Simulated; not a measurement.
# Au2Sn2, BLYP: a self-consistent calculation at fixed positions

Program: an electronic-structure code (development build), plane waves with its own PAW datasets. The cell is a known structure type with other elements put in, at an estimated volume. It was generated, and needn't be a real material.

## Input

Lengths are in Å, energies in eV and positions fractional. Keys for the starting density, mixing and convergence are left out.

```yaml
crystal:
  lattice:
    - [2.275719, 3.94166, 0.0]
    - [-2.275719, 3.94166, 0.0]
    - [0.0, 0.0, 5.82563]
  atoms:
    - { symbol: Au, position: [0.0, 0.0, 0.0] }
    - { symbol: Au, position: [0.0, 0.0, 0.5] }
    - { symbol: Sn, position: [0.33333, 0.33334, 0.25] }
    - { symbol: Sn, position: [0.66666, 0.66667, 0.75] }
kpoints:
  mp_grid: { grid: [5, 5, 3], shift: [0.0, 0.0, 0.5] }
magnetization:
  spin_polarized: false
scf:
  occupations: { method: fermi_dirac }
  lower_state_search: "off"
hamiltonian:
  pseudopotentials: { kind: paw }
  xc: blyp
basis:
  ecutwfc: 420
```

## Result

- Free energy: -38434.0581 eV per cell, -9608.5145 eV per atom (its zero depends on the PAW datasets)
- Energy extrapolated to zero smearing: -38434.0413 eV per cell
- Valence electrons: 66
- k-points at the start of the run: 10
- Spin: not polarised

Electrons near each atom are the smooth valence density's integral over a sphere (radii in Å: Au 1.40, Sn 1.40). The spheres may overlap, only waves up to 11 Å⁻¹ are summed, and the values aren't ionic charges.

| Atom | Electrons |
|---|---|
| Au 1 | 17.82 |
| Au 2 | 17.82 |
| Sn 3 | 12.11 |
| Sn 4 | 12.11 |

Long-wave Fourier components of the smooth valence density, as its integral over the cell times exp(-iG·r), in electrons:

| h k l | d, Å | Re | Im |
|---|---|---|---|
| 0 1 0 | 3.942 | 18.5 | 0.00 |
| 1 1 0 | 3.942 | 18.5 | 0.00 |
| 1 0 0 | 3.942 | 18.5 | 0.00 |
| 0 1 1 | 3.265 | -15.1 | 0.00 |
| 0 1 -1 | 3.265 | 15.1 | 0.00 |
| 1 1 1 | 3.265 | 15.1 | 0.00 |
| 1 1 -1 | 3.265 | -15.1 | 0.00 |
| 1 0 1 | 3.265 | -15.1 | 0.00 |
| 1 0 -1 | 3.265 | 15.1 | 0.00 |
| 0 0 2 | 2.913 | 7.06 | 0.00 |
| 0 1 2 | 2.343 | 24.2 | 0.00 |
| 0 1 -2 | 2.343 | 24.2 | 0.00 |
| 1 0 2 | 2.343 | 24.2 | 0.00 |
| 1 0 -2 | 2.343 | 24.2 | 0.00 |

This state isn't known to be the ground state.
